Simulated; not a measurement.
# Br, r2SCAN: a self-consistent calculation at fixed positions

Program: an electronic-structure code (development build), plane waves with its own PAW datasets. The system is an isolated atom, molecule or cluster in a periodic box.

## Input

Lengths are in Å, energies in eV and positions fractional. Keys for the starting density, mixing and convergence are left out.

```yaml
crystal:
  lattice:
    - [10.48122, 0.0, 0.0]
    - [0.0, 10.852123, 0.0]
    - [0.0, 0.0, 10.238334]
  atoms:
    - { symbol: Br, position: [0.395524, 0.190375, 0.060984] }
kpoints:
  mp_grid: { grid: [1, 1, 1], shift: [0.0, 0.0, 0.0] }
magnetization:
  spin_polarized: false
scf:
  occupations: { method: gaussian, width: 0.0584 }
  lower_state_search: "off"
hamiltonian:
  pseudopotentials: { kind: paw }
  xc: r2scan
basis:
  ecutwfc: 500
```

## Result

- Free energy: -2791.0712 eV per cell, -2791.0712 eV per atom (its zero depends on the PAW datasets)
- Energy extrapolated to zero smearing: -2791.0402 eV per cell
- Valence electrons: 7
- k-points at the start of the run: 1
- Spin: not polarised

Electrons near each atom are the smooth valence density's integral over a sphere (radii in Å: Br 1.40). The spheres may overlap, only waves up to 11 Å⁻¹ are summed, and the values aren't ionic charges.

| Atom | Electrons |
|---|---|
| Br 1 | 5.72 |

Long-wave Fourier components of the smooth valence density, as its integral over the cell times exp(-iG·r), in electrons:

| h k l | d, Å | Re | Im |
|---|---|---|---|
| 0 1 0 | 10.852 | 2.38 | -6.06 |
| 1 0 0 | 10.481 | -5.13 | -3.95 |
| 0 0 1 | 10.238 | 5.99 | -2.41 |
| 1 1 0 | 7.539 | -5.18 | 3.10 |
| 1 -1 0 | 7.539 | 1.68 | -5.80 |
| 0 1 1 | 7.447 | -0.05 | -6.01 |
| 0 1 -1 | 7.447 | 4.13 | -4.37 |
| 1 0 1 | 7.324 | -5.76 | -1.61 |
| 1 0 -1 | 7.324 | -3.03 | -5.16 |
| 1 1 1 | 6.071 | -3.36 | 4.44 |
| 1 1 -1 | 6.071 | -5.50 | 0.87 |
| 1 -1 1 | 6.071 | -0.56 | -5.54 |
| 1 -1 -1 | 6.071 | 3.44 | -4.38 |
| 0 2 0 | 5.426 | -3.85 | -3.59 |

This state isn't known to be the ground state.
